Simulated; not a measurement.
# Sr2B3Ir4, PBE: a self-consistent calculation at fixed positions

Program: an electronic-structure code (development build), plane waves with its own PAW datasets. The cell is a crystal's, with a point defect. It was generated, and needn't be a real material.

## Input

Lengths are in Å, energies in eV and positions fractional. Keys for the starting density, mixing and convergence are left out.

```yaml
crystal:
  lattice:
    - [-0.009414, 4.646747, 2.932567]
    - [-0.059535, -4.711768, 3.03402]
    - [5.360606, 0.061086, -3.04463]
  atoms:
    - { symbol: Sr, position: [0.004306, 0.010207, 0.000168] }
    - { symbol: Sr, position: [0.756409, 0.274519, 0.512505] }
    - { symbol: B, position: [0.677098, 0.288203, 0.992778] }
    - { symbol: B, position: [0.434252, 0.554567, 0.524493] }
    - { symbol: B, position: [0.017744, 0.929395, 0.504812] }
    - { symbol: Ir, position: [0.340015, 0.338906, 0.721653] }
    - { symbol: Ir, position: [0.655817, 0.628621, 0.271515] }
    - { symbol: Ir, position: [0.397718, 0.89192, 0.79837] }
    - { symbol: Ir, position: [0.107732, 0.610773, 0.261358] }
kpoints:
  mp_grid: { grid: [4, 4, 4], shift: [0.0, 0.5, 0.0] }
magnetization:
  spin_polarized: false
scf:
  occupations: { method: fermi_dirac }
  lower_state_search: "off"
hamiltonian:
  pseudopotentials: { kind: paw }
  xc: pbe
basis:
  ecutwfc: 420
```

## Result

- Free energy: -55298.7429 eV per cell, -6144.3048 eV per atom (its zero depends on the PAW datasets)
- Energy extrapolated to zero smearing: -55298.6824 eV per cell
- Valence electrons: 97
- k-points at the start of the run: 32
- Spin: not polarised

Electrons near each atom are the smooth valence density's integral over a sphere (radii in Å: Sr 1.40, B 1.15, Ir 1.40). The spheres may overlap, only waves up to 11 Å⁻¹ are summed, and the values aren't ionic charges.

| Atom | Electrons |
|---|---|
| Sr 1 | 8.19 |
| Sr 2 | 8.20 |
| B 3 | 3.46 |
| B 4 | 3.08 |
| B 5 | 3.69 |
| Ir 6 | 16.40 |
| Ir 7 | 16.47 |
| Ir 8 | 16.28 |
| Ir 9 | 16.16 |

Long-wave Fourier components of the smooth valence density, as its integral over the cell times exp(-iG·r), in electrons:

| h k l | d, Å | Re | Im |
|---|---|---|---|
| 0 0 1 | 5.325 | -3.50 | 0.36 |
| 1 -1 0 | 4.678 | 1.55 | -3.66 |
| 0 1 -1 | 4.630 | -8.04 | -16.9 |
| 0 1 0 | 4.540 | -10.9 | 7.60 |
| 1 0 -1 | 4.536 | -17.1 | 15.2 |
| 1 0 0 | 4.489 | -8.48 | -9.01 |
| 1 -1 1 | 3.533 | -1.88 | 0.36 |
| 1 -1 -1 | 3.497 | 3.13 | -0.35 |
| 1 1 -1 | 2.982 | -1.15 | -1.79 |
| 0 1 -2 | 2.945 | 25.8 | -18.9 |
| 1 0 -2 | 2.910 | 13.7 | 18.2 |
| 0 1 1 | 2.876 | 25.0 | 19.6 |
| 1 0 1 | 2.872 | 17.3 | -18.5 |
| 1 -2 1 | 2.711 | -8.80 | -4.43 |

This state isn't known to be the ground state.
